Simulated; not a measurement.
# Mn2Sb2S4Br2, a composed functional: a self-consistent calculation at fixed positions

Program: an electronic-structure code (development build), plane waves with its own PAW datasets. The cell matches entry 1528449 of the Crystallography Open Database, at 1.001 times its volume per atom.

## Input

Lengths are in Å, energies in eV and positions fractional. Keys for the starting density, mixing and convergence are left out.

```yaml
crystal:
  lattice:
    - [0.0, 3.851983, 0.0]
    - [6.336282, -1.925992, 0.0]
    - [0.167327, 0.0, -9.586236]
  atoms:
    - { symbol: Mn, position: [0.0, 0.0, 0.5] }
    - { symbol: Sb, position: [0.291, 0.582, 0.8094] }
    - { symbol: Sb, position: [0.709, 0.418, 0.1906] }
    - { symbol: S, position: [0.924, 0.848, 0.757] }
    - { symbol: S, position: [0.076, 0.152, 0.243] }
    - { symbol: Br, position: [0.366, 0.732, 0.4299] }
    - { symbol: Br, position: [0.634, 0.268, 0.5701] }
    - { symbol: S, position: [0.36, 0.72, 0.04884] }
    - { symbol: S, position: [0.64, 0.28, 0.95116] }
    - { symbol: Mn, position: [0.0, 0.0, 0.0] }
kpoints:
  mp_grid: { grid: [5, 3, 2], shift: [0.0, 0.5, 0.5] }
magnetization:
  spin_polarized: false
scf:
  occupations: { method: fermi_dirac }
  lower_state_search: "off"
hamiltonian:
  pseudopotentials: { kind: paw }
  xc: { exchange: { b88: 0.81, rpbe: 0.19 }, correlation: pbesol }
basis:
  ecutwfc: 420
```

## Result

- Free energy: -30078.8265 eV per cell, -3007.8826 eV per atom (its zero depends on the PAW datasets)
- Energy extrapolated to zero smearing: -30078.5843 eV per cell
- Valence electrons: 98
- k-points at the start of the run: 15
- Spin: not polarised

Electrons near each atom are the smooth valence density's integral over a sphere (radii in Å: Mn 1.40, Sb 1.40, S 1.32, Br 1.40). The spheres may overlap, only waves up to 11 Å⁻¹ are summed, and the values aren't ionic charges.

| Atom | Electrons |
|---|---|
| Mn 1 | 14.04 |
| Sb 2 | 12.96 |
| Sb 3 | 12.96 |
| S 4 | 5.29 |
| S 5 | 5.29 |
| Br 6 | 6.04 |
| Br 7 | 6.04 |
| S 8 | 5.29 |
| S 9 | 5.29 |
| Mn 10 | 14.10 |

Long-wave Fourier components of the smooth valence density, as its integral over the cell times exp(-iG·r), in electrons:

| h k l | d, Å | Re | Im |
|---|---|---|---|
| 0 0 1 | 9.586 | 9.59 | 0.00 |
| 0 1 0 | 6.335 | 7.38 | 0.00 |
| 0 1 1 | 5.328 | -19.4 | 0.00 |
| 0 1 -1 | 5.244 | 3.37 | 0.00 |
| 0 0 2 | 4.793 | 13.1 | 0.00 |
| 0 1 2 | 3.855 | 21.3 | 0.00 |
| 0 1 -2 | 3.791 | 40.4 | 0.00 |
| 1 0 0 | 3.685 | 14.5 | 0.00 |
| 1 -1 0 | 3.685 | 14.5 | 0.00 |
| 1 -1 -1 | 3.446 | 9.77 | 0.00 |
| 1 0 1 | 3.446 | 9.77 | 0.00 |
| 1 0 -1 | 3.434 | -11.9 | 0.00 |
| 1 -1 1 | 3.434 | -11.9 | 0.00 |
| 0 0 3 | 3.195 | -15.4 | 0.00 |

This state isn't known to be the ground state.
